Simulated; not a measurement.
# Rb2CrCl4, a composed functional: a self-consistent calculation at fixed positions

Program: an electronic-structure code (development build), plane waves with its own PAW datasets. The cell is a slab in vacuum. It was generated, and needn't be a real material.

## Input

Lengths are in Å, energies in eV and positions fractional. Keys for the starting density, mixing and convergence are left out.

```yaml
crystal:
  lattice:
    - [5.085289, 0.0, 0.0]
    - [2.882626, 8.107568, 0.0]
    - [0.0, 0.0, 12.591051]
  atoms:
    - { symbol: Rb, position: [0.641485, 0.714229, 0.037535] }
    - { symbol: Rb, position: [0.400926, 0.226269, 0.147531] }
    - { symbol: Cr, position: [0.046349, 0.892385, 0.29031] }
    - { symbol: Cl, position: [0.423828, 0.183779, 0.350315] }
    - { symbol: Cl, position: [0.884449, 0.25593, 0.158065] }
    - { symbol: Cl, position: [0.719945, 0.596974, 0.231301] }
    - { symbol: Cl, position: [0.184096, 0.673524, 0.035951] }
kpoints:
  mp_grid: { grid: [4, 3, 1], shift: [0.0, 0.0, 0.0] }
magnetization:
  spin_polarized: false
scf:
  occupations: { method: fermi_dirac }
  lower_state_search: "off"
hamiltonian:
  pseudopotentials: { kind: paw }
  xc: { exchange: pbe, correlation: lyp }
basis:
  ecutwfc: 420
```

## Result

- Free energy: -14233.6380 eV per cell, -2033.3769 eV per atom (its zero depends on the PAW datasets)
- Energy extrapolated to zero smearing: -14233.3413 eV per cell
- Valence electrons: 60
- k-points at the start of the run: 7
- Spin: not polarised

Electrons near each atom are the smooth valence density's integral over a sphere (radii in Å: Rb 1.40, Cr 1.40, Cl 1.28). The spheres may overlap, only waves up to 11 Å⁻¹ are summed, and the values aren't ionic charges.

| Atom | Electrons |
|---|---|
| Rb 1 | 7.66 |
| Rb 2 | 7.67 |
| Cr 3 | 12.39 |
| Cl 4 | 6.13 |
| Cl 5 | 6.24 |
| Cl 6 | 6.13 |
| Cl 7 | 6.27 |

Long-wave Fourier components of the smooth valence density, as its integral over the cell times exp(-iG·r), in electrons:

| h k l | d, Å | Re | Im |
|---|---|---|---|
| 0 0 1 | 12.591 | 17.0 | -41.3 |
| 0 1 0 | 8.108 | 3.38 | 4.86 |
| 0 1 1 | 6.817 | -10.1 | 0.65 |
| 0 1 -1 | 6.817 | -6.68 | 12.6 |
| 0 0 2 | 6.295 | -11.0 | -8.17 |
| 0 1 2 | 4.973 | -12.1 | 14.8 |
| 0 1 -2 | 4.973 | -3.89 | -2.35 |
| 1 1 0 | 4.907 | 2.65 | 2.37 |
| 1 0 0 | 4.791 | 2.22 | -0.57 |
| 1 1 1 | 4.572 | 0.40 | -7.52 |
| 1 1 -1 | 4.572 | -3.22 | 0.05 |
| 1 0 1 | 4.478 | -2.09 | -2.10 |
| 1 0 -1 | 4.478 | -2.59 | 6.85 |
| 0 0 3 | 4.197 | 8.56 | 1.21 |

This state isn't known to be the ground state.
